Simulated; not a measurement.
# Cm2Cl6, PBE: a self-consistent calculation at fixed positions

Program: an electronic-structure code (development build), plane waves with its own PAW datasets. The cell is strained, with displaced atoms. It was generated, and needn't be a real material.

## Input

Lengths are in Å, energies in eV and positions fractional. Keys for the starting density, mixing and convergence are left out.

```yaml
crystal:
  lattice:
    - [3.658189, 6.268123, 0.041523]
    - [-3.738836, 6.314684, -0.026514]
    - [0.038612, 0.004918, 4.290163]
  atoms:
    - { symbol: Cm, position: [0.356583, 0.32417, 0.256273] }
    - { symbol: Cm, position: [0.674923, 0.658319, 0.771826] }
    - { symbol: Cl, position: [0.382915, 0.913125, 0.250171] }
    - { symbol: Cl, position: [0.083186, 0.301865, 0.744895] }
    - { symbol: Cl, position: [0.690807, 0.39103, 0.216886] }
    - { symbol: Cl, position: [0.631307, 0.070228, 0.755313] }
    - { symbol: Cl, position: [0.903225, 0.712566, 0.216669] }
    - { symbol: Cl, position: [0.289154, 0.596277, 0.752858] }
kpoints:
  mp_grid: { grid: [3, 3, 4], shift: [0.5, 0.0, 0.0] }
magnetization:
  spin_polarized: false
scf:
  occupations: { method: fermi_dirac }
  lower_state_search: "off"
hamiltonian:
  pseudopotentials: { kind: paw }
  xc: pbe
basis:
  ecutwfc: 420
```

## Result

- Free energy: -38871.6643 eV per cell, -4858.9580 eV per atom (its zero depends on the PAW datasets)
- Energy extrapolated to zero smearing: -38870.8826 eV per cell
- Valence electrons: 78
- k-points at the start of the run: 19
- Spin: not polarised

Electrons near each atom are the smooth valence density's integral over a sphere (radii in Å: Cm 1.40, Cl 1.28). The spheres may overlap, only waves up to 11 Å⁻¹ are summed, and the values aren't ionic charges.

| Atom | Electrons |
|---|---|
| Cm 1 | 15.30 |
| Cm 2 | 15.31 |
| Cl 3 | 6.21 |
| Cl 4 | 6.22 |
| Cl 5 | 6.27 |
| Cl 6 | 6.22 |
| Cl 7 | 6.22 |
| Cl 8 | 6.23 |

Long-wave Fourier components of the smooth valence density, as its integral over the cell times exp(-iG·r), in electrons:

| h k l | d, Å | Re | Im |
|---|---|---|---|
| 0 1 0 | 6.412 | -17.3 | -0.49 |
| 1 0 0 | 6.341 | -18.2 | 2.17 |
| 1 1 0 | 6.291 | -16.6 | 1.60 |
| 0 0 1 | 4.290 | 3.44 | 0.12 |
| 1 -1 0 | 3.698 | 13.8 | -2.53 |
| 1 2 0 | 3.668 | 12.0 | -0.78 |
| 2 1 0 | 3.628 | 12.3 | -3.04 |
| 0 1 -1 | 3.589 | 10.6 | 3.63 |
| 1 0 1 | 3.581 | -12.2 | 6.16 |
| 1 1 1 | 3.548 | 11.7 | -2.69 |
| 0 1 1 | 3.542 | -13.4 | 0.62 |
| 1 1 -1 | 3.540 | -12.4 | 0.10 |
| 1 0 -1 | 3.525 | 11.6 | 0.23 |
| 0 2 0 | 3.206 | -10.2 | 0.09 |

This state isn't known to be the ground state.
